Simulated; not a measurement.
# O6ReSr2, r2SCAN: a self-consistent calculation at fixed positions

Program: an electronic-structure code (development build), plane waves with its own PAW datasets. The cell is a crystal's, with a point defect. It was generated, and needn't be a real material.

## Input

Lengths are in Å, energies in eV and positions fractional. Keys for the starting density, mixing and convergence are left out.

```yaml
crystal:
  lattice:
    - [-0.027256, 5.569188, 0.275856]
    - [5.507684, -0.027256, 0.097266]
    - [2.670701, 2.573819, -3.812435]
  atoms:
    - { symbol: O, position: [0.214735, 0.279317, 0.02782] }
    - { symbol: O, position: [0.280695, 0.763621, 0.985519] }
    - { symbol: O, position: [0.774098, 0.689862, 0.007775] }
    - { symbol: O, position: [0.711808, 0.226852, 0.005071] }
    - { symbol: Re, position: [0.499056, 0.506509, 0.96806] }
    - { symbol: Sr, position: [0.740093, 0.245975, 0.519686] }
    - { symbol: Sr, position: [0.258618, 0.735651, 0.489671] }
    - { symbol: O, position: [0.259968, 0.246601, 0.484265] }
    - { symbol: O, position: [0.743555, 0.750023, 0.50983] }
kpoints:
  mp_grid: { grid: [4, 4, 5], shift: [0.0, 0.0, 0.5] }
magnetization:
  spin_polarized: false
scf:
  occupations: { method: fermi_dirac }
  lower_state_search: "off"
hamiltonian:
  pseudopotentials: { kind: paw }
  xc: r2scan
total_charge: -1
basis:
  ecutwfc: 500
```

## Result

- Free energy: -21397.9258 eV per cell, -2377.5473 eV per atom (its zero depends on the PAW datasets)
- Energy extrapolated to zero smearing: -21397.9257 eV per cell
- Valence electrons: 72
- k-points at the start of the run: 42
- Spin: not polarised

Electrons near each atom are the smooth valence density's integral over a sphere (radii in Å: O 0.95, Re 1.40, Sr 1.40). The spheres may overlap, only waves up to 11 Å⁻¹ are summed, and the values aren't ionic charges.

| Atom | Electrons |
|---|---|
| O 1 | 5.77 |
| O 2 | 5.74 |
| O 3 | 5.70 |
| O 4 | 5.73 |
| Re 5 | 14.91 |
| Sr 6 | 8.09 |
| Sr 7 | 8.06 |
| O 8 | 5.68 |
| O 9 | 5.75 |

Long-wave Fourier components of the smooth valence density, as its integral over the cell times exp(-iG·r), in electrons:

| h k l | d, Å | Re | Im |
|---|---|---|---|
| 1 0 0 | 4.780 | -12.9 | -0.04 |
| 0 1 0 | 4.606 | -13.0 | 0.08 |
| 0 1 1 | 4.455 | -12.9 | -1.44 |
| 1 0 1 | 4.355 | -11.4 | -2.15 |
| 0 0 1 | 3.982 | 8.11 | 1.33 |
| 1 -1 0 | 3.932 | 7.30 | 0.36 |
| 1 1 1 | 3.884 | 7.95 | 2.06 |
| 1 1 0 | 2.922 | 7.46 | -0.43 |
| 1 -1 -1 | 2.863 | 6.31 | -0.34 |
| 2 0 1 | 2.774 | 8.06 | 1.07 |
| 0 2 1 | 2.752 | 8.68 | 0.55 |
| 1 -1 1 | 2.738 | 5.89 | -0.44 |
| 1 1 2 | 2.658 | 6.09 | 3.90 |
| 1 0 -1 | 2.493 | -4.37 | 1.63 |

This state isn't known to be the ground state.
